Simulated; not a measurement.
# Fe6Pd2, r2SCAN with spin-orbit coupling: a self-consistent calculation at fixed positions

Program: an electronic-structure code (development build), plane waves with its own PAW datasets. The cell is strained, with displaced atoms. It was generated, and needn't be a real material.

## Input

Lengths are in Å, energies in eV and positions fractional. Keys for the starting density, mixing and convergence are left out.

```yaml
crystal:
  lattice:
    - [3.819696, 0.012467, -3.757233]
    - [-0.024481, 3.80107, -0.036949]
    - [3.839284, -0.06143, 3.776821]
  atoms:
    - { symbol: Fe, position: [0.244172, 0.494229, 0.715848] }
    - { symbol: Fe, position: [0.775997, 0.497269, 0.228741] }
    - { symbol: Fe, position: [0.021283, 0.017899, 0.494255] }
    - { symbol: Fe, position: [0.480361, 2.5e-05, 0.99634] }
    - { symbol: Fe, position: [0.241386, 0.547834, 0.248153] }
    - { symbol: Fe, position: [0.778228, 0.530544, 0.753623] }
    - { symbol: Pd, position: [0.960262, 0.986301, 0.996722] }
    - { symbol: Pd, position: [0.538774, 0.018712, 0.495439] }
kpoints:
  mp_grid: { grid: [4, 5, 4], shift: [0.0, 0.0, 0.5] }
magnetization:
  noncollinear: true
  spin_orbit: true
scf:
  occupations: { method: fermi_dirac }
hamiltonian:
  pseudopotentials: { kind: paw_fr }
  xc: r2scan
basis:
  ecutwfc: 500
```

## Result

- Free energy: -40855.5426 eV per cell, -5106.9428 eV per atom (its zero depends on the PAW datasets)
- Energy extrapolated to zero smearing: -40855.2194 eV per cell
- Valence electrons: 132
- k-points at the start of the run: 40
- Spin: spinor wavefunctions, with every site's spin moment under 0.01 μB

Electrons near each atom are the smooth valence density's integral over a sphere (radii in Å: Fe 1.40, Pd 1.40). The spheres may overlap, only waves up to 11 Å⁻¹ are summed, and the values aren't ionic charges.

| Atom | Electrons |
|---|---|
| Fe 1 | 15.58 |
| Fe 2 | 15.71 |
| Fe 3 | 15.68 |
| Fe 4 | 15.50 |
| Fe 5 | 15.60 |
| Fe 6 | 15.71 |
| Pd 7 | 17.53 |
| Pd 8 | 17.37 |

Long-wave Fourier components of the smooth valence density, as the integral over the cell of the density times exp(-iG·r), in electrons:

| h k l | d, Å | Re | Im |
|---|---|---|---|
| 0 0 1 | 5.384 | -0.66 | -0.52 |
| 1 0 0 | 5.357 | 6.07 | 3.56 |
| 1 0 1 | 3.829 | 0.78 | 4.66 |
| 0 1 0 | 3.800 | 2.08 | 3.71 |
| 1 0 -1 | 3.767 | 1.44 | 4.91 |
| 0 1 -1 | 3.139 | -0.70 | 4.32 |
| 1 1 0 | 3.107 | -4.12 | 4.41 |
| 1 -1 0 | 3.092 | -5.99 | 1.22 |
| 0 1 1 | 3.072 | 1.97 | 3.50 |
| 1 -1 1 | 2.715 | -0.71 | 1.16 |
| 1 1 -1 | 2.702 | -0.54 | 3.06 |
| 0 0 2 | 2.692 | 1.12 | -4.73 |
| 1 1 1 | 2.680 | -1.77 | -8.57 |
| 2 0 0 | 2.679 | -2.10 | 5.07 |

A later search on this cell and these settings reached a lower state, so the state above isn't the ground state.
